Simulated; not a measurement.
# Ni8Sb16Co, PBE: a self-consistent calculation at fixed positions

Program: an electronic-structure code (development build), plane waves with its own PAW datasets. The cell is a crystal's, with a point defect. It was generated, and needn't be a real material.

## Input

Lengths are in Å, energies in eV and positions fractional. Keys for the starting density, mixing and convergence are left out.

```yaml
crystal:
  lattice:
    - [5.839058, 0.026245, -6.161709]
    - [0.072627, 6.433889, 0.039861]
    - [5.783607, 0.102801, 6.110409]
  atoms:
    - { symbol: Ni, position: [0.026574, 0.987136, 0.990525] }
    - { symbol: Ni, position: [0.482157, 0.004206, 0.451132] }
    - { symbol: Ni, position: [0.24658, 0.994496, 0.731481] }
    - { symbol: Ni, position: [0.740207, 0.990377, 0.264419] }
    - { symbol: Ni, position: [0.14406, 0.475491, 0.374368] }
    - { symbol: Ni, position: [0.611695, 0.518298, 0.858457] }
    - { symbol: Ni, position: [0.404588, 0.491023, 0.138462] }
    - { symbol: Ni, position: [0.855248, 0.503386, 0.658567] }
    - { symbol: Sb, position: [0.076136, 0.346475, 0.081894] }
    - { symbol: Sb, position: [0.583495, 0.327119, 0.569486] }
    - { symbol: Sb, position: [0.342015, 0.392039, 0.847535] }
    - { symbol: Sb, position: [0.839284, 0.369841, 0.328504] }
    - { symbol: Sb, position: [0.418874, 0.63869, 0.392414] }
    - { symbol: Sb, position: [0.133867, 0.639145, 0.664122] }
    - { symbol: Sb, position: [0.90724, 0.660755, 0.920493] }
    - { symbol: Sb, position: [0.659256, 0.636358, 0.15742] }
    - { symbol: Sb, position: [0.229724, 0.136548, 0.482145] }
    - { symbol: Sb, position: [0.719504, 0.110163, 0.98084] }
    - { symbol: Sb, position: [0.442381, 0.14167, 0.230637] }
    - { symbol: Sb, position: [0.977959, 0.154502, 0.714609] }
    - { symbol: Sb, position: [0.035511, 0.895045, 0.284489] }
    - { symbol: Sb, position: [0.529896, 0.839999, 0.785226] }
    - { symbol: Sb, position: [0.283013, 0.865414, 0.048001] }
    - { symbol: Sb, position: [0.793974, 0.862344, 0.530376] }
    - { symbol: Co, position: [0.560541, 0.400319, 0.325139] }
kpoints:
  mp_grid: { grid: [2, 3, 2], shift: [0.0, 0.0, 0.0] }
magnetization:
  spin_polarized: false
scf:
  occupations: { method: fermi_dirac }
  lower_state_search: "off"
hamiltonian:
  pseudopotentials: { kind: paw }
  xc: pbe
basis:
  ecutwfc: 420
```

## Result

- Free energy: -155585.3040 eV per cell, -6223.4122 eV per atom (its zero depends on the PAW datasets)
- Energy extrapolated to zero smearing: -155585.1071 eV per cell
- Valence electrons: 401
- k-points at the start of the run: 8
- Spin: not polarised

Electrons near each atom are the smooth valence density's integral over a sphere (radii in Å: Ni 1.38, Sb 1.40, Co 1.39). The spheres may overlap, only waves up to 11 Å⁻¹ are summed, and the values aren't ionic charges.

| Atom | Electrons |
|---|---|
| Ni 1 | 18.19 |
| Ni 2 | 18.55 |
| Ni 3 | 18.00 |
| Ni 4 | 18.02 |
| Ni 5 | 17.75 |
| Ni 6 | 18.00 |
| Ni 7 | 18.50 |
| Ni 8 | 17.91 |
| Sb 9 | 13.23 |
| Sb 10 | 13.57 |
| Sb 11 | 13.24 |
| Sb 12 | 13.34 |
| Sb 13 | 13.78 |
| Sb 14 | 13.26 |
| Sb 15 | 13.33 |
| Sb 16 | 13.59 |
| Sb 17 | 13.54 |
| Sb 18 | 13.14 |
| Sb 19 | 14.06 |
| Sb 20 | 13.28 |
| Sb 21 | 13.24 |
| Sb 22 | 13.28 |
| Sb 23 | 13.30 |
| Sb 24 | 13.25 |
| Co 25 | 19.09 |

Long-wave Fourier components of the smooth valence density, as its integral over the cell times exp(-iG·r), in electrons:

| h k l | d, Å | Re | Im |
|---|---|---|---|
| 1 0 0 | 8.476 | -20.1 | 1.73 |
| 0 0 1 | 8.399 | -8.71 | -21.5 |
| 0 1 0 | 6.432 | -8.92 | -7.50 |
| 1 0 -1 | 6.136 | 7.79 | -25.8 |
| 1 0 1 | 5.810 | 16.3 | 26.6 |
| 0 1 1 | 5.169 | -14.6 | 15.9 |
| 1 1 0 | 5.143 | 14.3 | -5.01 |
| 1 -1 0 | 5.105 | 23.4 | -18.3 |
| 0 1 -1 | 5.047 | 15.0 | 10.9 |
| 1 -1 -1 | 4.468 | 7.15 | 14.4 |
| 1 1 -1 | 4.412 | -8.70 | 3.64 |
| 1 1 1 | 4.361 | 71.8 | -15.8 |
| 1 -1 1 | 4.264 | 59.3 | 3.75 |
| 2 0 0 | 4.238 | 15.9 | -10.2 |

This state isn't known to be the ground state.
